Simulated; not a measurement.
# AsBO4, PBE with spin-orbit coupling: a self-consistent calculation at fixed positions

Program: an electronic-structure code (development build), plane waves with its own PAW datasets. The cell is a known structure type with other elements put in, at an estimated volume. It was generated, and needn't be a real material.

## Input

Lengths are in Å, energies in eV and positions fractional. Keys for the starting density, mixing and convergence are left out.

```yaml
crystal:
  lattice:
    - [0.0, 4.359562, 0.0]
    - [4.359562, 0.0, 0.0]
    - [2.179781, 2.179781, -3.341123]
  atoms:
    - { symbol: As, position: [0.0, 0.0, 0.0] }
    - { symbol: B, position: [0.75, 0.25, 0.5] }
    - { symbol: O, position: [0.391, 0.269, 0.738] }
    - { symbol: O, position: [0.731, 0.129, 0.262] }
    - { symbol: O, position: [0.871, 0.993, 0.738] }
    - { symbol: O, position: [0.007, 0.609, 0.262] }
kpoints:
  mp_grid: { grid: [5, 5, 5], shift: [0.0, 0.0, 0.5] }
magnetization:
  noncollinear: true
  spin_orbit: true
scf:
  occupations: { method: fermi_dirac }
hamiltonian:
  pseudopotentials: { kind: paw_fr }
  xc: pbe
basis:
  ecutwfc: 420
```

## Result

- Free energy: -7279.9018 eV per cell, -1213.3170 eV per atom (its zero depends on the PAW datasets)
- Energy extrapolated to zero smearing: -7279.9018 eV per cell
- Valence electrons: 42
- k-points at the start of the run: 125 (the crystal's symmetry wasn't imposed)
- Spin: spinor wavefunctions, with every site's spin moment under 0.01 μB

Electrons near each atom are the smooth valence density's integral over a sphere (radii in Å: As 1.40, B 1.15, O 0.95). The spheres may overlap, only waves up to 11 Å⁻¹ are summed, and the values aren't ionic charges.

| Atom | Electrons |
|---|---|
| As 1 | 19.17 |
| B 2 | 5.34 |
| O 3 | 6.14 |
| O 4 | 6.14 |
| O 5 | 6.14 |
| O 6 | 6.14 |

Long-wave Fourier components of the smooth valence density, as its integral over the cell times exp(-iG·r), in electrons:

| h k l | d, Å | Re | Im |
|---|---|---|---|
| 0 1 0 | 3.651 | 14.8 | -6.64 |
| 0 1 1 | 3.651 | 14.8 | 6.64 |
| 1 0 0 | 3.651 | 14.8 | 6.64 |
| 1 0 1 | 3.651 | 14.8 | -6.64 |
| 0 0 1 | 3.341 | 7.65 | 0.00 |
| 1 1 1 | 3.083 | 8.04 | 0.00 |
| 1 -1 0 | 3.083 | 8.04 | 0.00 |
| 1 1 0 | 2.266 | 8.72 | 11.0 |
| 1 1 2 | 2.266 | 8.72 | -11.0 |
| 1 -1 1 | 2.266 | 8.72 | 11.0 |
| 1 -1 -1 | 2.266 | 8.72 | -11.0 |
| 0 2 1 | 2.180 | 0.48 | 0.00 |
| 2 0 1 | 2.180 | 0.48 | 0.00 |
| 0 1 2 | 1.984 | 4.31 | 2.33 |

This state isn't known to be the ground state.
